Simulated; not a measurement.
# Cs2Cr2Cl6, PBE: a self-consistent calculation at fixed positions

Program: an electronic-structure code (development build), plane waves with its own PAW datasets. The cell is strained, with displaced atoms. It was generated, and needn't be a real material.

## Input

Lengths are in Å, energies in eV and positions fractional. Keys for the starting density, mixing and convergence are left out.

```yaml
crystal:
  lattice:
    - [3.730644, 6.388785, -0.049317]
    - [-3.661129, 6.348651, 0.014923]
    - [-0.055104, -0.017033, 6.355226]
  atoms:
    - { symbol: Cs, position: [0.363977, 0.328675, 0.762613] }
    - { symbol: Cs, position: [0.644428, 0.684537, 0.23834] }
    - { symbol: Cr, position: [0.995393, 0.982213, 0.985415] }
    - { symbol: Cr, position: [0.020708, 0.997325, 0.491975] }
    - { symbol: Cl, position: [0.156376, 0.654987, 0.283884] }
    - { symbol: Cl, position: [0.317162, 0.841247, 0.772094] }
    - { symbol: Cl, position: [0.190296, 0.126916, 0.298251] }
    - { symbol: Cl, position: [0.842011, 0.293086, 0.76962] }
    - { symbol: Cl, position: [0.711765, 0.133837, 0.283231] }
    - { symbol: Cl, position: [0.836243, 0.842546, 0.773286] }
kpoints:
  mp_grid: { grid: [3, 3, 3], shift: [0.5, 0.0, 0.5] }
magnetization:
  spin_polarized: false
scf:
  occupations: { method: fermi_dirac }
  lower_state_search: "off"
hamiltonian:
  pseudopotentials: { kind: paw }
  xc: pbe
basis:
  ecutwfc: 420
```

## Result

- Free energy: -24584.1676 eV per cell, -2458.4168 eV per atom (its zero depends on the PAW datasets)
- Energy extrapolated to zero smearing: -24583.8957 eV per cell
- Valence electrons: 88
- k-points at the start of the run: 14
- Spin: not polarised

Electrons near each atom are the smooth valence density's integral over a sphere (radii in Å: Cs 1.40, Cr 1.40, Cl 1.28). The spheres may overlap, only waves up to 11 Å⁻¹ are summed, and the values aren't ionic charges.

| Atom | Electrons |
|---|---|
| Cs 1 | 6.68 |
| Cs 2 | 6.68 |
| Cr 3 | 13.03 |
| Cr 4 | 13.10 |
| Cl 5 | 6.18 |
| Cl 6 | 6.21 |
| Cl 7 | 6.24 |
| Cl 8 | 6.22 |
| Cl 9 | 6.22 |
| Cl 10 | 6.23 |

Long-wave Fourier components of the smooth valence density, as its integral over the cell times exp(-iG·r), in electrons:

| h k l | d, Å | Re | Im |
|---|---|---|---|
| 1 0 0 | 6.423 | 24.5 | -1.12 |
| 1 1 0 | 6.368 | 27.1 | 1.67 |
| 0 1 0 | 6.363 | 28.9 | 2.35 |
| 0 0 1 | 6.354 | -0.90 | 0.87 |
| 1 0 -1 | 4.558 | -1.01 | 3.52 |
| 0 1 1 | 4.524 | 1.59 | 3.06 |
| 1 1 -1 | 4.510 | 1.54 | -0.32 |
| 1 1 1 | 4.486 | -2.12 | 4.37 |
| 1 0 1 | 4.478 | -0.90 | 3.86 |
| 0 1 -1 | 4.469 | -3.55 | 2.37 |
| 2 1 0 | 3.699 | 19.8 | 1.55 |
| 1 -1 0 | 3.695 | 20.4 | -0.96 |
| 1 2 0 | 3.664 | 20.6 | -2.58 |
| 1 -1 -1 | 3.219 | -0.67 | 0.26 |

This state isn't known to be the ground state.
